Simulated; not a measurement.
# Se3PdO2Tl2, r2SCAN: a self-consistent calculation at fixed positions

Program: an electronic-structure code (development build), plane waves with its own PAW datasets. The cell is a crystal's, with a point defect. It was generated, and needn't be a real material.

## Input

Lengths are in Å, energies in eV and positions fractional. Keys for the starting density, mixing and convergence are left out.

```yaml
crystal:
  lattice:
    - [-0.00023, 5.812949, 0.008359]
    - [5.778369, -0.00023, 0.023477]
    - [2.866244, 2.898232, -5.506936]
  atoms:
    - { symbol: Se, position: [0.380029, 0.385898, 0.749328] }
    - { symbol: Se, position: [0.615741, 0.120393, 0.271546] }
    - { symbol: Se, position: [0.870612, 0.870203, 0.739817] }
    - { symbol: Pd, position: [0.124701, 0.605053, 0.257281] }
    - { symbol: O, position: [0.004699, 0.029771, 0.973518] }
    - { symbol: O, position: [0.746034, 0.256288, 0.505103] }
    - { symbol: Tl, position: [0.525227, 0.492833, 0.987998] }
    - { symbol: Tl, position: [0.235656, 0.766674, 0.514023] }
kpoints:
  mp_grid: { grid: [4, 4, 3], shift: [0.5, 0.5, 0.5] }
magnetization:
  spin_polarized: false
scf:
  occupations: { method: cold, width: 0.1259 }
  lower_state_search: "off"
hamiltonian:
  pseudopotentials: { kind: paw }
  xc: r2scan
basis:
  ecutwfc: 500
```

## Result

- Free energy: -47462.3481 eV per cell, -5932.7935 eV per atom (its zero depends on the PAW datasets)
- Energy extrapolated to zero smearing: -47462.3497 eV per cell
- Valence electrons: 104
- k-points at the start of the run: 24
- Spin: not polarised

Electrons near each atom are the smooth valence density's integral over a sphere (radii in Å: Se 1.40, Pd 1.40, O 0.95, Tl 1.40). The spheres may overlap, only waves up to 11 Å⁻¹ are summed, and the values aren't ionic charges.

| Atom | Electrons |
|---|---|
| Se 1 | 14.94 |
| Se 2 | 14.95 |
| Se 3 | 15.14 |
| Pd 4 | 17.10 |
| O 5 | 5.29 |
| O 6 | 5.33 |
| Tl 7 | 11.66 |
| Tl 8 | 11.70 |

Long-wave Fourier components of the smooth valence density, as its integral over the cell times exp(-iG·r), in electrons:

| h k l | d, Å | Re | Im |
|---|---|---|---|
| 0 0 1 | 5.523 | -3.61 | 1.21 |
| 1 0 0 | 5.150 | -3.68 | -4.37 |
| 1 0 1 | 5.138 | -6.79 | 3.67 |
| 0 1 0 | 5.137 | -6.94 | 4.11 |
| 0 1 1 | 5.103 | -8.30 | -4.25 |
| 1 -1 0 | 4.098 | -1.31 | -1.20 |
| 1 1 1 | 4.098 | 1.55 | 0.69 |
| 1 1 0 | 3.303 | 22.3 | 44.7 |
| 1 -1 1 | 3.297 | 26.3 | 48.0 |
| 1 -1 -1 | 3.285 | 24.2 | -46.1 |
| 1 1 2 | 3.279 | 23.6 | -47.2 |
| 0 1 -1 | 3.117 | -3.17 | -4.57 |
| 1 0 -1 | 3.115 | -1.55 | 2.96 |
| 1 0 2 | 3.106 | -3.42 | -2.62 |

This state isn't known to be the ground state.
